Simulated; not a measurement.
# Se4Zn2Al2, PBE: a self-consistent calculation at fixed positions

Program: an electronic-structure code (development build), plane waves with its own PAW datasets. The cell is a known structure type with other elements put in, at an estimated volume. It was generated, and needn't be a real material.

## Input

Lengths are in Å, energies in eV and positions fractional. Keys for the starting density, mixing and convergence are left out.

```yaml
crystal:
  lattice:
    - [0.0, 5.705311, 0.0]
    - [5.705311, 0.0, 0.0]
    - [2.852655, 2.852655, -5.546858]
  atoms:
    - { symbol: Se, position: [0.375, 0.385, 0.75] }
    - { symbol: Se, position: [0.615, 0.125, 0.25] }
    - { symbol: Se, position: [0.875, 0.865, 0.75] }
    - { symbol: Se, position: [0.135, 0.625, 0.25] }
    - { symbol: Zn, position: [0.0, 0.0, 0.0] }
    - { symbol: Zn, position: [0.75, 0.25, 0.5] }
    - { symbol: Al, position: [0.5, 0.5, 0.0] }
    - { symbol: Al, position: [0.25, 0.75, 0.5] }
kpoints:
  mp_grid: { grid: [4, 4, 3], shift: [0.0, 0.0, 0.5] }
magnetization:
  spin_polarized: false
scf:
  occupations: { method: cold, width: 0.1163 }
  lower_state_search: "off"
hamiltonian:
  pseudopotentials: { kind: paw }
  xc: pbe
basis:
  ecutwfc: 420
```

## Result

- Free energy: -29592.2863 eV per cell, -3699.0358 eV per atom (its zero depends on the PAW datasets)
- Energy extrapolated to zero smearing: -29592.2819 eV per cell
- Valence electrons: 94
- k-points at the start of the run: 17
- Spin: not polarised

Electrons near each atom are the smooth valence density's integral over a sphere (radii in Å: Se 1.40, Zn 1.40, Al 1.40). The spheres may overlap, only waves up to 11 Å⁻¹ are summed, and the values aren't ionic charges.

| Atom | Electrons |
|---|---|
| Se 1 | 15.19 |
| Se 2 | 15.19 |
| Se 3 | 15.19 |
| Se 4 | 15.19 |
| Zn 5 | 11.32 |
| Zn 6 | 11.32 |
| Al 7 | 2.24 |
| Al 8 | 2.24 |

Long-wave Fourier components of the smooth valence density, as its integral over the cell times exp(-iG·r), in electrons:

| h k l | d, Å | Re | Im |
|---|---|---|---|
| 0 1 0 | 5.074 | 7.50 | -7.50 |
| 0 1 1 | 5.074 | 7.50 | 7.50 |
| 1 0 0 | 5.074 | 7.50 | 7.50 |
| 1 0 1 | 5.074 | 7.50 | -7.50 |
| 1 1 2 | 3.263 | 18.8 | -45.8 |
| 1 -1 1 | 3.263 | 18.8 | 45.8 |
| 1 -1 -1 | 3.263 | 18.8 | -45.8 |
| 1 1 0 | 3.263 | 18.8 | 45.8 |
| 0 1 2 | 3.103 | 9.06 | -9.05 |
| 0 1 -1 | 3.103 | 9.06 | 9.06 |
| 1 0 2 | 3.103 | 9.05 | 9.06 |
| 1 0 -1 | 3.103 | 9.06 | -9.06 |
| 0 2 1 | 2.853 | -24.9 | 0.01 |
| 2 0 1 | 2.853 | -24.9 | 0.01 |

This state isn't known to be the ground state.
